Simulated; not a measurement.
# Sr2F2Cl, r2SCAN: a self-consistent calculation at fixed positions

Program: an electronic-structure code (development build), plane waves with its own PAW datasets. The cell is a crystal's, with a point defect. It was generated, and needn't be a real material.

## Input

Lengths are in Å, energies in eV and positions fractional. Keys for the starting density, mixing and convergence are left out.

```yaml
crystal:
  lattice:
    - [4.088992, -0.074856, 0.021239]
    - [-0.074856, 4.030357, 0.01825]
    - [0.035817, 0.030777, 6.848478]
  atoms:
    - { symbol: Sr, position: [0.224941, 0.24614, 0.19975] }
    - { symbol: Sr, position: [0.729014, 0.730518, 0.76938] }
    - { symbol: F, position: [0.732832, 0.256184, 0.997427] }
    - { symbol: F, position: [0.219304, 0.709971, 0.9948] }
    - { symbol: Cl, position: [0.265452, 0.307476, 0.664528] }
kpoints:
  mp_grid: { grid: [5, 5, 3], shift: [0.5, 0.5, 0.5] }
magnetization:
  spin_polarized: false
scf:
  occupations: { method: fermi_dirac }
  lower_state_search: "off"
hamiltonian:
  pseudopotentials: { kind: paw }
  xc: r2scan
basis:
  ecutwfc: 500
```

## Result

- Free energy: -9823.5095 eV per cell, -1964.7019 eV per atom (its zero depends on the PAW datasets)
- Energy extrapolated to zero smearing: -9823.4806 eV per cell
- Valence electrons: 41
- k-points at the start of the run: 38
- Spin: not polarised

Electrons near each atom are the smooth valence density's integral over a sphere (radii in Å: Sr 1.40, F 0.96, Cl 1.28). The spheres may overlap, only waves up to 11 Å⁻¹ are summed, and the values aren't ionic charges.

| Atom | Electrons |
|---|---|
| Sr 1 | 8.02 |
| Sr 2 | 8.05 |
| F 3 | 6.76 |
| F 4 | 6.76 |
| Cl 5 | 6.33 |

Long-wave Fourier components of the smooth valence density, as its integral over the cell times exp(-iG·r), in electrons:

| h k l | d, Å | Re | Im |
|---|---|---|---|
| 0 0 1 | 6.848 | 13.9 | 5.95 |
| 1 0 0 | 4.087 | 0.19 | -4.71 |
| 0 1 0 | 4.028 | -4.14 | -4.71 |
| 1 0 1 | 3.526 | -5.79 | -0.66 |
| 1 0 -1 | 3.493 | 7.54 | 3.06 |
| 0 1 1 | 3.486 | -8.10 | -1.37 |
| 0 1 -1 | 3.458 | 6.09 | 2.93 |
| 0 0 2 | 3.424 | 0.36 | -4.87 |
| 1 -1 0 | 2.923 | 1.43 | 1.06 |
| 1 1 0 | 2.817 | -1.13 | 2.28 |
| 1 -1 1 | 2.689 | -10.3 | 1.73 |
| 1 -1 -1 | 2.688 | -9.92 | -3.10 |
| 1 0 2 | 2.639 | -5.07 | 0.59 |
| 0 1 2 | 2.621 | -6.37 | 1.13 |

This state isn't known to be the ground state.
